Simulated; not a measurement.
# GeNiMgAl2PtLi, a composed functional: a self-consistent calculation at fixed positions

Program: an electronic-structure code (development build), plane waves with its own PAW datasets. The cell is a stack of two films. It was generated, and needn't be a real material.

## Input

Lengths are in Å, energies in eV and positions fractional. Keys for the starting density, mixing and convergence are left out.

```yaml
crystal:
  lattice:
    - [4.194814, 0.177658, -0.052468]
    - [-2.251263, -3.667542, -0.043876]
    - [-0.095553, 0.147436, 7.727667]
  atoms:
    - { symbol: Ge, position: [0.423876, 0.630756, 0.101335] }
    - { symbol: Ni, position: [0.759766, 0.306556, 0.211571] }
    - { symbol: Mg, position: [0.089193, 0.981264, 0.32268] }
    - { symbol: Al, position: [0.232998, 0.062518, 0.775599] }
    - { symbol: Al, position: [0.907328, 0.398945, 0.542963] }
    - { symbol: Pt, position: [0.907143, 0.382024, 0.901263] }
    - { symbol: Li, position: [0.557027, 0.727246, 0.665311] }
kpoints:
  mp_grid: { grid: [5, 5, 3], shift: [0.0, 0.5, 0.5] }
magnetization:
  spin_polarized: true
scf:
  occupations: { method: fermi_dirac, width: 0.0685 }
hamiltonian:
  pseudopotentials: { kind: paw }
  xc: { exchange: r2scan, correlation: pbe }
basis:
  ecutwfc: 500
```

## Result

- Free energy: -25895.1900 eV per cell, -3699.3129 eV per atom (its zero depends on the PAW datasets)
- Energy extrapolated to zero smearing: -25895.1675 eV per cell
- Valence electrons: 69
- k-points at the start of the run: 38
- Spin: collinear, with every site's spin moment under 0.01 μB

Electrons near each atom are the smooth valence density's integral over a sphere (radii in Å: Ge 1.40, Ni 1.38, Mg 1.40, Al 1.40, Pt 1.40, Li 1.40). The spheres may overlap, only waves up to 11 Å⁻¹ are summed, and the values aren't ionic charges.

| Atom | Electrons |
|---|---|
| Ge 1 | 13.09 |
| Ni 2 | 17.85 |
| Mg 3 | 9.05 |
| Al 4 | 2.15 |
| Al 5 | 2.03 |
| Pt 6 | 17.21 |
| Li 7 | 3.05 |

Long-wave Fourier components of the smooth valence density, as its integral over the cell times exp(-iG·r), in electrons:

| h k l | d, Å | Re | Im |
|---|---|---|---|
| 0 0 1 | 7.721 | 20.7 | -17.9 |
| 0 0 2 | 3.861 | -11.9 | -0.82 |
| 1 -1 0 | 3.751 | -17.7 | 4.26 |
| 0 1 0 | 3.567 | -14.2 | -12.5 |
| 1 0 0 | 3.480 | 7.18 | 12.9 |
| 1 -1 -1 | 3.379 | -8.66 | 8.98 |
| 1 -1 1 | 3.370 | -17.3 | 10.1 |
| 0 1 -1 | 3.289 | -11.8 | -2.21 |
| 1 0 -1 | 3.224 | -5.16 | 2.54 |
| 0 1 1 | 3.189 | -20.5 | -7.00 |
| 1 0 1 | 3.123 | 2.23 | 8.73 |
| 1 -1 -2 | 2.695 | -5.22 | 10.6 |
| 1 -1 2 | 2.686 | 14.5 | 6.18 |
| 0 1 -2 | 2.674 | -12.2 | 2.40 |

This state isn't known to be the ground state.
